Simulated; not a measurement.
# Cs2S6Y2F2, r2SCAN: a self-consistent calculation at fixed positions

Program: an electronic-structure code (development build), plane waves with its own PAW datasets. The cell is a known structure type with other elements put in, at an estimated volume. It was generated, and needn't be a real material.

## Input

Lengths are in Å, energies in eV and positions fractional. Keys for the starting density, mixing and convergence are left out.

```yaml
crystal:
  lattice:
    - [4.011573, 0.0, 0.0]
    - [2.005787, -7.660294, 0.0]
    - [0.0, 0.0, -10.587089]
  atoms:
    - { symbol: Cs, position: [0.74095, 0.5181, 0.75] }
    - { symbol: Cs, position: [0.25905, 0.4819, 0.25] }
    - { symbol: S, position: [0.3813, 0.2374, 0.9422] }
    - { symbol: S, position: [0.6187, 0.7626, 0.4422] }
    - { symbol: S, position: [0.6187, 0.7626, 0.0578] }
    - { symbol: S, position: [0.3813, 0.2374, 0.5578] }
    - { symbol: "Y", position: [0.0, 0.0, 0.0] }
    - { symbol: "Y", position: [0.0, 0.0, 0.5] }
    - { symbol: S, position: [0.05435, 0.8913, 0.75] }
    - { symbol: S, position: [0.94565, 0.1087, 0.25] }
    - { symbol: F, position: [0.45945, 0.0811, 0.75] }
    - { symbol: F, position: [0.54055, 0.9189, 0.25] }
kpoints:
  mp_grid: { grid: [5, 3, 2], shift: [0.0, 0.0, 0.0] }
magnetization:
  spin_polarized: false
scf:
  occupations: { method: cold, width: 0.0211 }
  lower_state_search: "off"
hamiltonian:
  pseudopotentials: { kind: paw }
  xc: r2scan
basis:
  ecutwfc: 500
```

## Result

- Free energy: -26152.8077 eV per cell, -2179.4006 eV per atom (its zero depends on the PAW datasets)
- Energy extrapolated to zero smearing: -26152.8072 eV per cell
- Valence electrons: 90
- k-points at the start of the run: 16
- Spin: not polarised

Electrons near each atom are the smooth valence density's integral over a sphere (radii in Å: Cs 1.40, S 1.32, Y 1.40, F 0.96). The spheres may overlap, only waves up to 11 Å⁻¹ are summed, and the values aren't ionic charges.

| Atom | Electrons |
|---|---|
| Cs 1 | 6.69 |
| Cs 2 | 6.69 |
| S 3 | 5.16 |
| S 4 | 5.16 |
| S 5 | 5.16 |
| S 6 | 5.16 |
| Y 7 | 8.74 |
| Y 8 | 8.74 |
| S 9 | 5.13 |
| S 10 | 5.13 |
| F 11 | 6.55 |
| F 12 | 6.55 |

Long-wave Fourier components of the smooth valence density, as its integral over the cell times exp(-iG·r), in electrons:

| h k l | d, Å | Re | Im |
|---|---|---|---|
| 0 1 0 | 7.660 | 26.0 | 0.00 |
| 0 1 1 | 6.206 | 5.77 | 0.00 |
| 0 1 -1 | 6.206 | -5.77 | 0.00 |
| 0 0 2 | 5.293 | -4.04 | 0.00 |
| 0 1 2 | 4.355 | 8.43 | 0.00 |
| 0 1 -2 | 4.355 | 8.43 | 0.00 |
| 1 0 0 | 3.881 | -2.68 | 0.00 |
| 1 1 0 | 3.881 | -2.68 | 0.00 |
| 0 2 0 | 3.830 | 14.9 | 0.00 |
| 1 0 1 | 3.644 | 0.35 | 0.00 |
| 1 0 -1 | 3.644 | -0.35 | 0.00 |
| 1 1 1 | 3.644 | -0.35 | 0.00 |
| 1 1 -1 | 3.644 | 0.35 | 0.00 |
| 0 2 1 | 3.602 | 5.91 | 0.00 |

This state isn't known to be the ground state.
